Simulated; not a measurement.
# Er2S4Rb2, r2SCAN: a self-consistent calculation at fixed positions

Program: an electronic-structure code (development build), plane waves with its own PAW datasets. The cell is strained, with displaced atoms. It was generated, and needn't be a real material.

## Input

Lengths are in Å, energies in eV and positions fractional. Keys for the starting density, mixing and convergence are left out.

```yaml
crystal:
  lattice:
    - [6.081825, 3.460499, 0.018139]
    - [-2.041688, 3.485464, 0.012599]
    - [2.032504, 1.183988, 7.648033]
  atoms:
    - { symbol: Er, position: [0.002469, 0.455016, 0.485709], spin: 3.0 }
    - { symbol: Er, position: [0.480504, 0.976226, 0.521964], spin: -3.0 }
    - { symbol: S, position: [0.214968, 0.478976, 0.743338] }
    - { symbol: S, position: [0.777037, 0.016064, 0.718506] }
    - { symbol: S, position: [0.237434, 0.020694, 0.313707] }
    - { symbol: S, position: [0.73026, 0.580954, 0.279786] }
    - { symbol: Rb, position: [0.000327, 0.022456, 0.986113] }
    - { symbol: Rb, position: [0.48111, 0.556723, 0.990128] }
kpoints:
  mp_grid: { grid: [3, 5, 3], shift: [0.5, 0.5, 0.5] }
magnetization:
  spin_polarized: true
scf:
  occupations: { method: gaussian, width: 0.1078 }
hamiltonian:
  pseudopotentials: { kind: paw }
  xc: r2scan
basis:
  ecutwfc: 500
```

## Result

- Free energy: -34393.7207 eV per cell, -4299.2151 eV per atom (its zero depends on the PAW datasets)
- Energy extrapolated to zero smearing: -34393.7207 eV per cell
- Valence electrons: 86
- k-points at the start of the run: 23
- Spin: collinear
- Total spin moment of the cell: about 0.0 μB

Electrons near each atom are the smooth valence density's integral over a sphere (radii in Å: Er 1.40, S 1.32, Rb 1.40). The spheres may overlap, only waves up to 11 Å⁻¹ are summed, and the values aren't ionic charges. The spin moments are the program's own, from other spheres that don't overlap.

| Atom | Electrons | Spin moment, μB |
|---|---|---|
| Er 1 | 19.72 | 2.95 |
| Er 2 | 19.62 | -2.95 |
| S 3 | 5.38 | 0.00 |
| S 4 | 5.36 | 0.00 |
| S 5 | 5.45 | 0.00 |
| S 6 | 5.32 | -0.01 |
| Rb 7 | 7.56 | 0.00 |
| Rb 8 | 7.50 | 0.00 |

Long-wave Fourier components of the smooth valence density, as its integral over the cell times exp(-iG·r), in electrons:

| h k l | d, Å | Re | Im |
|---|---|---|---|
| 0 0 1 | 7.642 | -29.0 | 2.55 |
| 1 0 0 | 6.682 | 2.04 | -3.49 |
| 1 0 1 | 5.986 | 0.24 | 0.09 |
| 1 0 -1 | 4.422 | -1.05 | 3.78 |
| 0 1 0 | 4.039 | 1.26 | -0.52 |
| 1 0 2 | 3.844 | 1.42 | 3.87 |
| 0 0 2 | 3.821 | 29.0 | 2.38 |
| 0 1 1 | 3.580 | -0.12 | 6.46 |
| 0 1 -1 | 3.562 | -2.74 | -0.30 |
| 1 -1 0 | 3.478 | -18.5 | 8.71 |
| 2 0 1 | 3.461 | -19.6 | -0.44 |
| 1 1 0 | 3.436 | -21.9 | -10.2 |
| 1 -1 1 | 3.360 | 26.4 | -3.84 |
| 2 0 0 | 3.341 | 27.3 | 2.73 |

This state isn't known to be the ground state. An open f shell has many self-consistent states, and a run often ends in a higher one.
